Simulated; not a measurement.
# H4Br4, r2SCAN: a self-consistent calculation at fixed positions

Program: an electronic-structure code (development build), plane waves with its own PAW datasets. The cell is strained, with displaced atoms. It was generated, and needn't be a real material.

## Input

Lengths are in Å, energies in eV and positions fractional. Keys for the starting density, mixing and convergence are left out.

```yaml
crystal:
  lattice:
    - [-5.310377, -0.056607, 0.049554]
    - [-0.058417, -5.406711, -0.005733]
    - [-0.055748, 0.006249, 6.275149]
  atoms:
    - { symbol: H, position: [0.397557, 0.840016, 0.497952] }
    - { symbol: H, position: [0.928343, 0.828016, 0.997711] }
    - { symbol: H, position: [0.091158, 0.339968, 0.986201] }
    - { symbol: H, position: [0.578875, 0.288047, 0.477581] }
    - { symbol: Br, position: [0.228359, 0.004776, 0.496323] }
    - { symbol: Br, position: [0.735205, 0.980718, 0.010834] }
    - { symbol: Br, position: [0.271963, 0.49109, 0.010894] }
    - { symbol: Br, position: [0.717147, 0.518256, 0.513619] }
kpoints:
  mp_grid: { grid: [4, 4, 3], shift: [0.5, 0.5, 0.5] }
magnetization:
  spin_polarized: false
scf:
  occupations: { method: fermi_dirac }
  lower_state_search: "off"
hamiltonian:
  pseudopotentials: { kind: paw }
  xc: r2scan
basis:
  ecutwfc: 500
```

## Result

- Free energy: -11236.1250 eV per cell, -1404.5156 eV per atom (its zero depends on the PAW datasets)
- Energy extrapolated to zero smearing: -11236.1250 eV per cell
- Valence electrons: 32
- k-points at the start of the run: 24
- Spin: not polarised

Electrons near each atom are the smooth valence density's integral over a sphere (radii in Å: H 0.66, Br 1.40). The spheres may overlap, only waves up to 11 Å⁻¹ are summed, and the values aren't ionic charges.

| Atom | Electrons |
|---|---|
| H 1 | 0.89 |
| H 2 | 0.82 |
| H 3 | 0.84 |
| H 4 | 0.64 |
| Br 5 | 6.38 |
| Br 6 | 6.33 |
| Br 7 | 6.35 |
| Br 8 | 6.18 |

Long-wave Fourier components of the smooth valence density, as its integral over the cell times exp(-iG·r), in electrons:

| h k l | d, Å | Re | Im |
|---|---|---|---|
| 0 0 1 | 6.274 | 0.01 | -0.46 |
| 0 1 0 | 5.406 | 0.14 | 0.73 |
| 1 0 0 | 5.309 | -1.52 | -0.25 |
| 0 1 -1 | 4.100 | -0.24 | 0.49 |
| 0 1 1 | 4.091 | -0.33 | -0.46 |
| 1 0 1 | 4.090 | 1.37 | 0.24 |
| 1 0 -1 | 4.017 | 2.11 | 0.10 |
| 1 1 0 | 3.829 | 0.21 | 0.16 |
| 1 -1 0 | 3.748 | 2.52 | 0.05 |
| 1 1 1 | 3.285 | -1.40 | 13.8 |
| 1 1 -1 | 3.252 | -2.81 | 13.5 |
| 1 -1 1 | 3.238 | 0.95 | 13.4 |
| 1 -1 -1 | 3.197 | -0.01 | 13.1 |
| 0 0 2 | 3.137 | 14.2 | -0.87 |

This state isn't known to be the ground state.
